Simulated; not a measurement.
# H8Ba3Ca, a composed functional: a self-consistent calculation at fixed positions

Program: an electronic-structure code (development build), plane waves with its own PAW datasets. The cell is a crystal's, with a point defect. It was generated, and needn't be a real material.

## Input

Lengths are in Å, energies in eV and positions fractional. Keys for the starting density, mixing and convergence are left out.

```yaml
crystal:
  lattice:
    - [6.32424, 0.094453, 0.021395]
    - [0.057962, 4.201708, -0.087359]
    - [0.024753, -0.164699, 8.009063]
  atoms:
    - { symbol: H, position: [0.039966, 0.210522, 0.175107] }
    - { symbol: H, position: [0.478774, 0.727361, 0.669091] }
    - { symbol: H, position: [0.57611, 0.231717, 0.330985] }
    - { symbol: H, position: [0.959307, 0.766533, 0.838801] }
    - { symbol: Ba, position: [0.291065, 0.220008, 0.886603] }
    - { symbol: Ba, position: [0.246413, 0.756792, 0.38159] }
    - { symbol: Ca, position: [0.738335, 0.24815, 0.619238] }
    - { symbol: Ba, position: [0.742275, 0.765269, 0.113157] }
    - { symbol: H, position: [0.597183, 0.220998, 0.911632] }
    - { symbol: H, position: [0.863842, 0.764872, 0.40759] }
    - { symbol: H, position: [0.151334, 0.207283, 0.591568] }
    - { symbol: H, position: [0.339031, 0.751697, 0.093265] }
kpoints:
  mp_grid: { grid: [3, 4, 3], shift: [0.0, 0.0, 0.0] }
magnetization:
  spin_polarized: false
scf:
  occupations: { method: cold, width: 0.185 }
  lower_state_search: "off"
hamiltonian:
  pseudopotentials: { kind: paw }
  xc: { exchange: r2scan, correlation: pbe }
basis:
  ecutwfc: 500
```

## Result

- Free energy: -19847.5171 eV per cell, -1653.9598 eV per atom (its zero depends on the PAW datasets)
- Energy extrapolated to zero smearing: -19847.5171 eV per cell
- Valence electrons: 48
- k-points at the start of the run: 19
- Spin: not polarised

Electrons near each atom are the smooth valence density's integral over a sphere (radii in Å: H 0.66, Ba 1.40, Ca 1.40). The spheres may overlap, only waves up to 11 Å⁻¹ are summed, and the values aren't ionic charges.

| Atom | Electrons |
|---|---|
| H 1 | 0.62 |
| H 2 | 0.62 |
| H 3 | 0.62 |
| H 4 | 0.61 |
| Ba 5 | 7.45 |
| Ba 6 | 7.37 |
| Ca 7 | 8.21 |
| Ba 8 | 7.36 |
| H 9 | 0.73 |
| H 10 | 0.65 |
| H 11 | 0.64 |
| H 12 | 0.68 |

Long-wave Fourier components of the smooth valence density, as its integral over the cell times exp(-iG·r), in electrons:

| h k l | d, Å | Re | Im |
|---|---|---|---|
| 0 0 1 | 8.004 | 0.00 | 0.34 |
| 1 0 0 | 6.322 | -2.66 | 1.02 |
| 1 0 1 | 4.979 | -2.59 | -2.61 |
| 1 0 -1 | 4.944 | -0.42 | 0.60 |
| 0 1 0 | 4.198 | 2.73 | -1.34 |
| 0 0 2 | 4.002 | 2.07 | -1.42 |
| 0 1 -1 | 3.783 | -11.9 | 1.25 |
| 0 1 1 | 3.656 | 13.2 | 1.38 |
| 1 1 0 | 3.545 | 2.18 | 1.19 |
| 1 -1 0 | 3.451 | -1.81 | -2.11 |
| 1 0 2 | 3.393 | 14.7 | -0.43 |
| 1 0 -2 | 3.370 | -15.2 | 0.22 |
| 1 1 -1 | 3.279 | -11.2 | -0.54 |
| 1 -1 1 | 3.214 | 12.5 | -1.60 |

This state isn't known to be the ground state.
